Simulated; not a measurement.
# Bi2Fe2O6, RPBE +U: a self-consistent calculation at fixed positions

Program: an electronic-structure code (development build), plane waves with its own PAW datasets. The cell matches entry 2102913 of the Crystallography Open Database, at 0.983 times its volume per atom.

## Input

Lengths are in Å, energies in eV and positions fractional. Keys for the starting density, mixing and convergence are left out.

```yaml
crystal:
  lattice:
    - [2.783065, 4.820402, 0.0]
    - [-2.783065, 4.820402, 0.0]
    - [0.0, -3.213602, 4.618916]
  atoms:
    - { symbol: Bi, position: [0.0, 0.0, 0.0] }
    - { symbol: Bi, position: [0.5, 0.5, 0.5] }
    - { symbol: Fe, position: [0.22125, 0.22125, 0.66375] }
    - { symbol: Fe, position: [0.72125, 0.72125, 0.16375] }
    - { symbol: O, position: [0.40118, 0.52208, 0.85924] }
    - { symbol: O, position: [0.93598, 0.40118, 0.85924] }
    - { symbol: O, position: [0.52208, 0.93598, 0.85924] }
    - { symbol: O, position: [0.43598, 0.02208, 0.35924] }
    - { symbol: O, position: [0.02208, 0.90118, 0.35924] }
    - { symbol: O, position: [0.90118, 0.43598, 0.35924] }
kpoints:
  mp_grid: { grid: [4, 4, 4], shift: [0.0, 0.0, 0.5] }
magnetization:
  spin_polarized: false
scf:
  occupations: { method: fermi_dirac, width: 0.1153 }
  lower_state_search: "off"
hamiltonian:
  pseudopotentials: { kind: paw }
  xc: rpbe
  hubbard:
    projectors: all-electron-ortho-atomic
    sites: [{ species: Fe, l: d, u: 5.38, j: 0.64 }]
total_charge: 1
basis:
  ecutwfc: 420
```

## Result

- Free energy: -37209.5288 eV per cell, -3720.9529 eV per atom (its zero depends on the PAW datasets)
- Energy extrapolated to zero smearing: -37209.3844 eV per cell
- Valence electrons: 97
- k-points at the start of the run: 10
- Spin: not polarised

Electrons near each atom are the smooth valence density's integral over a sphere (radii in Å: Bi 1.40, Fe 1.40, O 0.95). The spheres may overlap, only waves up to 11 Å⁻¹ are summed, and the values aren't ionic charges.

| Atom | Electrons |
|---|---|
| Bi 1 | 12.52 |
| Bi 2 | 12.52 |
| Fe 3 | 16.05 |
| Fe 4 | 16.05 |
| O 5 | 5.59 |
| O 6 | 5.59 |
| O 7 | 5.59 |
| O 8 | 5.59 |
| O 9 | 5.59 |
| O 10 | 5.59 |

Eigenvalues of the Hubbard occupation matrices (for one spin):

- Fe 3 3d: 0.22 0.22 0.90 0.90 0.92
- Fe 4 3d: 0.22 0.22 0.90 0.90 0.92

Long-wave Fourier components of the smooth valence density, as its integral over the cell times exp(-iG·r), in electrons:

| h k l | d, Å | Re | Im |
|---|---|---|---|
| 0 1 -1 | 3.957 | -10.4 | 15.7 |
| 1 0 -1 | 3.957 | -10.4 | 15.7 |
| 1 1 0 | 3.957 | -10.4 | -15.7 |
| 1 1 -2 | 2.813 | 26.5 | -8.33 |
| 0 1 1 | 2.813 | 26.5 | 8.33 |
| 1 0 1 | 2.813 | 26.5 | 8.33 |
| 1 2 -1 | 2.783 | 26.7 | 0.00 |
| 2 1 -1 | 2.783 | 26.7 | 0.00 |
| 1 -1 0 | 2.783 | 26.7 | 0.00 |
| 1 2 -2 | 2.384 | 8.18 | 6.63 |
| 2 1 -2 | 2.384 | -8.18 | -6.63 |
| 1 2 0 | 2.384 | -8.18 | 6.63 |
| 1 -1 1 | 2.384 | -8.18 | 6.63 |
| 1 -1 -1 | 2.384 | 8.18 | 6.63 |

This state isn't known to be the ground state.
